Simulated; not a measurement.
# Al2Cd2Lu4, PBE: a self-consistent calculation at fixed positions

Program: an electronic-structure code (development build), plane waves with its own PAW datasets. The cell is a known structure type with other elements put in, then strained and with its atoms displaced. It was generated, and needn't be a real material.

## Input

Lengths are in Å, energies in eV and positions fractional. Keys for the starting density, mixing and convergence are left out.

```yaml
crystal:
  lattice:
    - [0.022895, 6.098264, 0.005426]
    - [6.133509, 0.022895, 0.038361]
    - [3.042162, 3.055482, -5.690975]
  atoms:
    - { symbol: Al, position: [0.519683, 0.501237, 0.986733] }
    - { symbol: Al, position: [0.254377, 0.767167, 0.486524] }
    - { symbol: Cd, position: [0.012503, 0.990526, 0.99418] }
    - { symbol: Cd, position: [0.762303, 0.254145, 0.505031] }
    - { symbol: Lu, position: [0.386765, 0.402677, 0.736743] }
    - { symbol: Lu, position: [0.608567, 0.127281, 0.248902] }
    - { symbol: Lu, position: [0.871257, 0.866056, 0.753787] }
    - { symbol: Lu, position: [0.141473, 0.639041, 0.236747] }
kpoints:
  mp_grid: { grid: [4, 4, 3], shift: [0.5, 0.5, 0.0] }
magnetization:
  spin_polarized: false
scf:
  occupations: { method: fermi_dirac }
  lower_state_search: "off"
hamiltonian:
  pseudopotentials: { kind: paw }
  xc: pbe
basis:
  ecutwfc: 420
```

## Result

- Free energy: -76502.8216 eV per cell, -9562.8527 eV per atom (its zero depends on the PAW datasets)
- Energy extrapolated to zero smearing: -76502.6764 eV per cell
- Valence electrons: 146
- k-points at the start of the run: 24
- Spin: not polarised

Electrons near each atom are the smooth valence density's integral over a sphere (radii in Å: Al 1.40, Cd 1.40, Lu 1.40). The spheres may overlap, only waves up to 11 Å⁻¹ are summed, and the values aren't ionic charges.

| Atom | Electrons |
|---|---|
| Al 1 | 2.50 |
| Al 2 | 2.48 |
| Cd 3 | 19.13 |
| Cd 4 | 19.11 |
| Lu 5 | 23.05 |
| Lu 6 | 23.05 |
| Lu 7 | 23.13 |
| Lu 8 | 23.10 |

Long-wave Fourier components of the smooth valence density, as its integral over the cell times exp(-iG·r), in electrons:

| h k l | d, Å | Re | Im |
|---|---|---|---|
| 0 0 1 | 5.713 | 0.68 | 1.20 |
| 0 1 0 | 5.432 | 13.1 | -9.62 |
| 1 0 0 | 5.384 | 12.1 | 12.7 |
| 1 0 1 | 5.376 | 11.5 | -14.0 |
| 0 1 1 | 5.376 | 14.4 | 15.2 |
| 1 1 1 | 4.341 | 0.24 | 4.44 |
| 1 -1 0 | 4.308 | -0.10 | -2.42 |
| 1 1 0 | 3.473 | 36.0 | 70.8 |
| 1 -1 1 | 3.452 | 25.0 | 70.5 |
| 1 1 2 | 3.439 | 31.2 | -74.9 |
| 1 -1 -1 | 3.427 | 31.0 | -76.3 |
| 0 1 -1 | 3.254 | 16.0 | 19.7 |
| 1 0 -1 | 3.233 | 18.8 | -16.1 |
| 1 0 2 | 3.228 | 14.5 | 15.2 |

This state isn't known to be the ground state.
